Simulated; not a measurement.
# NaPd, r2SCAN0: a self-consistent calculation at fixed positions

Program: an electronic-structure code (development build), plane waves with its own PAW datasets. The cell is a known structure type with other elements put in, then strained and with its atoms displaced. It was generated, and needn't be a real material.

## Input

Lengths are in Å, energies in eV and positions fractional. Keys for the starting density, mixing and convergence are left out.

```yaml
crystal:
  lattice:
    - [2.931832, 0.00273, 0.011939]
    - [0.00273, 2.935946, 0.011973]
    - [0.014606, 0.014648, 3.591622]
  atoms:
    - { symbol: Na, position: [0.889592, 0.041443, 0.99713] }
    - { symbol: Pd, position: [0.50511, 0.505324, 0.506207], spin: 1.0 }
kpoints:
  mp_grid: { grid: [4, 4, 3], shift: [0, 0, 0] }
magnetization:
  spin_polarized: true
scf:
  occupations: { method: fermi_dirac }
hamiltonian:
  pseudopotentials: { kind: paw }
  xc: r2scan0
basis:
  ecutwfc: 500
```

## Result

The hybrid ran on the mesh above. Its free energy and density were then corrected to a 6×6×5 mesh, by adding the change that an r2SCAN run showed between the two meshes.

- Free energy: -8472.7803 eV per cell, -4236.3901 eV per atom (its zero depends on the PAW datasets)
- Valence electrons: 27
- k-points at the start of the run: 26
- Spin: collinear, with every site's spin moment under 0.01 μB

Electrons near each atom are the smooth valence density's integral over a sphere (radii in Å: Na 1.40, Pd 1.40). The spheres may overlap, only waves up to 11 Å⁻¹ are summed, and the values aren't ionic charges.

| Atom | Electrons |
|---|---|
| Na 1 | 8.73 |
| Pd 2 | 17.36 |

Long-wave Fourier components of the smooth valence density, as its integral over the cell times exp(-iG·r), in electrons:

| h k l | d, Å | Re | Im |
|---|---|---|---|
| 0 0 1 | 3.591 | -6.16 | 0.65 |
| 0 1 0 | 2.936 | -5.16 | -1.32 |
| 1 0 0 | 2.932 | -6.45 | 4.60 |
| 0 1 1 | 2.282 | 14.5 | -2.04 |
| 1 0 1 | 2.280 | 13.3 | 3.15 |
| 0 1 -1 | 2.264 | 14.4 | -1.53 |
| 1 0 -1 | 2.262 | 13.4 | 3.67 |
| 1 1 0 | 2.076 | 12.9 | 1.78 |
| 1 -1 0 | 2.073 | 11.1 | 4.47 |
| 1 1 1 | 1.807 | -1.85 | 2.80 |
| 0 0 2 | 1.796 | 11.0 | -0.31 |
| 1 -1 -1 | 1.795 | -3.33 | 3.69 |
| 1 -1 1 | 1.795 | -3.47 | 4.28 |
| 1 1 -1 | 1.789 | -1.74 | 2.13 |

This state isn't known to be the ground state.
